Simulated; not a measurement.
# MnRh2Sn, PBEsol: a self-consistent calculation at fixed positions

Program: an electronic-structure code (development build), plane waves with its own PAW datasets. The cell is strained, with displaced atoms. It was generated, and needn't be a real material.

## Input

Lengths are in Å, energies in eV and positions fractional. Keys for the starting density, mixing and convergence are left out.

```yaml
crystal:
  lattice:
    - [0.023314, 3.128299, 3.151215]
    - [3.13695, -0.02983, 3.204359]
    - [3.153798, 3.198291, -0.046678]
  atoms:
    - { symbol: Mn, position: [0.931401, 0.017476, 0.987275], spin: 4.5, spin_axis: [1.0, 0.0, 0.0] }
    - { symbol: Rh, position: [0.294952, 0.261147, 0.250007], spin: 1, spin_axis: [1.0, 0.0, 0.0] }
    - { symbol: Rh, position: [0.637492, 0.73143, 0.871411], spin: 1, spin_axis: [1.0, 0.0, 0.0] }
    - { symbol: Sn, position: [0.574426, 0.444851, 0.481561] }
kpoints:
  mp_grid: { grid: [5, 5, 5], shift: [0.5, 0.0, 0.5] }
magnetization:
  noncollinear: true
  spin_orbit: false
  spin_spiral: { q: [0.268, 0.439, -0.121] }
scf:
  occupations: { method: fermi_dirac }
hamiltonian:
  pseudopotentials: { kind: paw }
  xc: pbesol
basis:
  ecutwfc: 420
```

## Result

- Free energy: -22495.6851 eV per cell, -5623.9213 eV per atom (its zero depends on the PAW datasets)
- Energy extrapolated to zero smearing: -22495.6441 eV per cell
- Valence electrons: 63
- k-points at the start of the run: 63
- Spin: spinor wavefunctions

Electrons near each atom are the smooth valence density's integral over a sphere (radii in Å: Mn 1.40, Rh 1.40, Sn 1.40). The spheres may overlap, only waves up to 11 Å⁻¹ are summed, and the values aren't ionic charges. The spin moments are the program's own, under a smooth weight round each atom that overlaps its neighbours', so an atom can show some of a neighbour's spin and they needn't add up to the total. Each is in the spiral's frame at its atom.

| Atom | Electrons | Spin moment (x, y, z), μB |
|---|---|---|
| Mn 1 | 14.53 | 3.25, -0.01, 0.00 |
| Rh 2 | 16.49 | 0.08, 0.01, 0.00 |
| Rh 3 | 16.52 | 0.06, 0.04, 0.00 |
| Sn 4 | 12.67 | -0.01, 0.01, 0.00 |

Long-wave Fourier components of the smooth valence density, as its integral over the cell times exp(-iG·r), in electrons:

| h k l | d, Å | Re | Im |
|---|---|---|---|
| 0 0 1 | 3.712 | 10.7 | -3.65 |
| 0 1 0 | 3.685 | 0.20 | -4.54 |
| 1 1 1 | 3.641 | 6.16 | 3.78 |
| 1 0 0 | 3.605 | -9.39 | 6.54 |
| 1 1 0 | 3.200 | 0.48 | -2.03 |
| 1 0 1 | 3.177 | -4.66 | 6.14 |
| 0 1 1 | 3.134 | -1.75 | 11.0 |
| 0 1 -1 | 2.291 | 27.5 | 5.45 |
| 1 1 2 | 2.245 | 26.7 | -3.24 |
| 1 2 1 | 2.241 | 28.6 | 2.58 |
| 1 0 -1 | 2.236 | 21.0 | 5.11 |
| 2 1 1 | 2.220 | 22.6 | 4.16 |
| 1 -1 0 | 2.217 | 25.1 | 2.55 |
| 1 1 -1 | 1.942 | -6.36 | -3.16 |

This state isn't known to be the ground state.
